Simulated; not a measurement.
# O9Ag2Sr2Ca3, a composed functional: a self-consistent calculation at fixed positions

Program: an electronic-structure code (development build), plane waves with its own PAW datasets. The cell is a known structure type with other elements put in, at an estimated volume, with no exact symmetry. It was generated, and needn't be a real material.

## Input

Lengths are in Å, energies in eV and positions fractional. Keys for the starting density, mixing and convergence are left out.

```yaml
crystal:
  lattice:
    - [2.88409997, 4.99185837, 0.02566194]
    - [-2.87478825, 4.98648291, 0.02591084]
    - [-2.87823473, 1.70134856, 7.94905808]
  atoms:
    - { symbol: O, position: [0.146139, 0.071553, 0.310751] }
    - { symbol: O, position: [0.781871, 0.843425, 0.31115] }
    - { symbol: O, position: [0.363296, 0.487594, 0.308464] }
    - { symbol: O, position: [0.206051, 0.955346, 0.681676] }
    - { symbol: O, position: [0.630957, 0.157678, 0.688498] }
    - { symbol: O, position: [0.842359, 0.531627, 0.697479] }
    - { symbol: O, position: [0.24686, 0.758747, 0.996788] }
    - { symbol: O, position: [0.002709, 0.265537, 0.998983] }
    - { symbol: O, position: [0.737947, 0.006526, 0.003516] }
    - { symbol: Ag, position: [0.070554, 0.864774, 0.198505] }
    - { symbol: Ag, position: [0.934897, 0.138401, 0.802326] }
    - { symbol: Sr, position: [0.205386, 0.590895, 0.616378] }
    - { symbol: Sr, position: [0.797559, 0.40575, 0.389999] }
    - { symbol: Ca, position: [0.361757, 0.259325, 0.100044] }
    - { symbol: Ca, position: [0.639154, 0.739675, 0.887653] }
    - { symbol: Ca, position: [0.497873, 0.996638, 0.502935] }
kpoints:
  mp_grid: { grid: [4, 4, 3], shift: [0.5, 0.0, 0.0] }
magnetization:
  spin_polarized: false
scf:
  occupations: { method: gaussian, width: 0.2899 }
  lower_state_search: "off"
hamiltonian:
  pseudopotentials: { kind: paw }
  xc:
    exchange: { pbe: { weight: 1.0, kappa: 0.965, mu: 0.1391 } }
    correlation: lda
basis:
  ecutwfc: 420
```

## Result

- Free energy: -32810.3800 eV per cell, -2050.6487 eV per atom (its zero depends on the PAW datasets)
- Energy extrapolated to zero smearing: -32810.1695 eV per cell
- Valence electrons: 142
- k-points at the start of the run: 24
- Spin: not polarised

Electrons near each atom are the smooth valence density's integral over a sphere (radii in Å: O 0.95, Ag 1.40, Sr 1.40, Ca 1.40). The spheres may overlap, only waves up to 11 Å⁻¹ are summed, and the values aren't ionic charges.

| Atom | Electrons |
|---|---|
| O 1 | 5.69 |
| O 2 | 5.68 |
| O 3 | 5.71 |
| O 4 | 5.71 |
| O 5 | 5.70 |
| O 6 | 5.73 |
| O 7 | 5.58 |
| O 8 | 5.60 |
| O 9 | 5.58 |
| Ag 10 | 18.86 |
| Ag 11 | 18.84 |
| Sr 12 | 8.20 |
| Sr 13 | 8.23 |
| Ca 14 | 8.64 |
| Ca 15 | 8.63 |
| Ca 16 | 8.68 |

Long-wave Fourier components of the smooth valence density, as its integral over the cell times exp(-iG·r), in electrons:

| h k l | d, Å | Re | Im |
|---|---|---|---|
| 0 0 1 | 7.940 | 7.79 | 0.91 |
| 1 0 0 | 4.891 | 22.2 | -0.47 |
| 0 1 1 | 4.883 | 21.4 | -0.91 |
| 1 1 0 | 4.873 | 19.6 | -1.53 |
| 1 1 1 | 4.619 | 25.1 | -0.52 |
| 1 0 -1 | 4.596 | 27.3 | 0.00 |
| 0 1 0 | 4.589 | 26.1 | -0.64 |
| 0 0 2 | 3.970 | -18.4 | 0.03 |
| 1 0 1 | 3.835 | -5.88 | -0.40 |
| 0 1 2 | 3.832 | -3.91 | -2.42 |
| 1 1 -1 | 3.805 | -6.74 | 1.18 |
| 1 1 2 | 3.463 | -1.25 | 0.22 |
| 1 0 -2 | 3.438 | -1.01 | -1.50 |
| 0 1 -1 | 3.435 | -2.79 | -0.28 |

This state isn't known to be the ground state.
